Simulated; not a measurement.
# CoGa5La, LDA with spin-orbit coupling: a self-consistent calculation at fixed positions

Program: an electronic-structure code (development build), plane waves with its own PAW datasets. The cell is a known structure type with other elements put in, then strained and with its atoms displaced. It was generated, and needn't be a real material.

## Input

Lengths are in Å, energies in eV and positions fractional. Keys for the starting density, mixing and convergence are left out.

```yaml
crystal:
  lattice:
    - [4.07687, -0.036157, 0.188855]
    - [-0.036157, 4.162978, 0.02028]
    - [0.299969, 0.032211, 6.774708]
  atoms:
    - { symbol: Co, position: [0.006641, 0.030583, 0.508259] }
    - { symbol: Ga, position: [0.503427, 0.513514, 0.009209] }
    - { symbol: La, position: [0.051658, 0.990798, 0.005768] }
    - { symbol: Ga, position: [0.982327, 0.545147, 0.309565] }
    - { symbol: Ga, position: [0.455634, 0.030159, 0.288091] }
    - { symbol: Ga, position: [0.972233, 0.493649, 0.709466] }
    - { symbol: Ga, position: [0.482034, 0.029195, 0.693522] }
kpoints:
  mp_grid: { grid: [5, 4, 3], shift: [0.5, 0.0, 0.0] }
magnetization:
  noncollinear: true
  spin_orbit: true
scf:
  occupations: { method: fermi_dirac, width: 0.0915 }
hamiltonian:
  pseudopotentials: { kind: paw_fr }
  xc: lda
basis:
  ecutwfc: 420
```

## Result

- Free energy: -29681.0975 eV per cell, -4240.1568 eV per atom (its zero depends on the PAW datasets)
- Energy extrapolated to zero smearing: -29681.0570 eV per cell
- Valence electrons: 93
- k-points at the start of the run: 31
- Spin: spinor wavefunctions, with every site's spin moment under 0.01 μB

Electrons near each atom are the smooth valence density's integral over a sphere (radii in Å: Co 1.39, Ga 1.40, La 1.40). The spheres may overlap, only waves up to 11 Å⁻¹ are summed, and the values aren't ionic charges.

| Atom | Electrons |
|---|---|
| Co 1 | 17.08 |
| Ga 2 | 12.28 |
| La 3 | 8.67 |
| Ga 4 | 12.21 |
| Ga 5 | 12.32 |
| Ga 6 | 12.22 |
| Ga 7 | 12.27 |

Long-wave Fourier components of the smooth valence density, as its integral over the cell times exp(-iG·r), in electrons:

| h k l | d, Å | Re | Im |
|---|---|---|---|
| 0 0 1 | 6.753 | -9.49 | -0.15 |
| 0 1 0 | 4.162 | 10.2 | -2.88 |
| 1 0 0 | 4.064 | 10.1 | -3.48 |
| 1 0 1 | 3.630 | -21.3 | 0.66 |
| 0 1 1 | 3.561 | -14.7 | 3.96 |
| 0 1 -1 | 3.526 | -20.8 | 3.89 |
| 0 0 2 | 3.377 | -3.54 | -2.86 |
| 1 0 -1 | 3.351 | -16.6 | -1.96 |
| 1 -1 0 | 2.935 | -8.91 | -10.4 |
| 1 1 0 | 2.882 | -10.7 | -5.35 |
| 1 -1 1 | 2.750 | 6.08 | -0.34 |
| 1 1 1 | 2.722 | 12.2 | 0.93 |
| 1 0 2 | 2.721 | 7.05 | 2.44 |
| 1 -1 -1 | 2.636 | 12.6 | 1.92 |

This state isn't known to be the ground state.
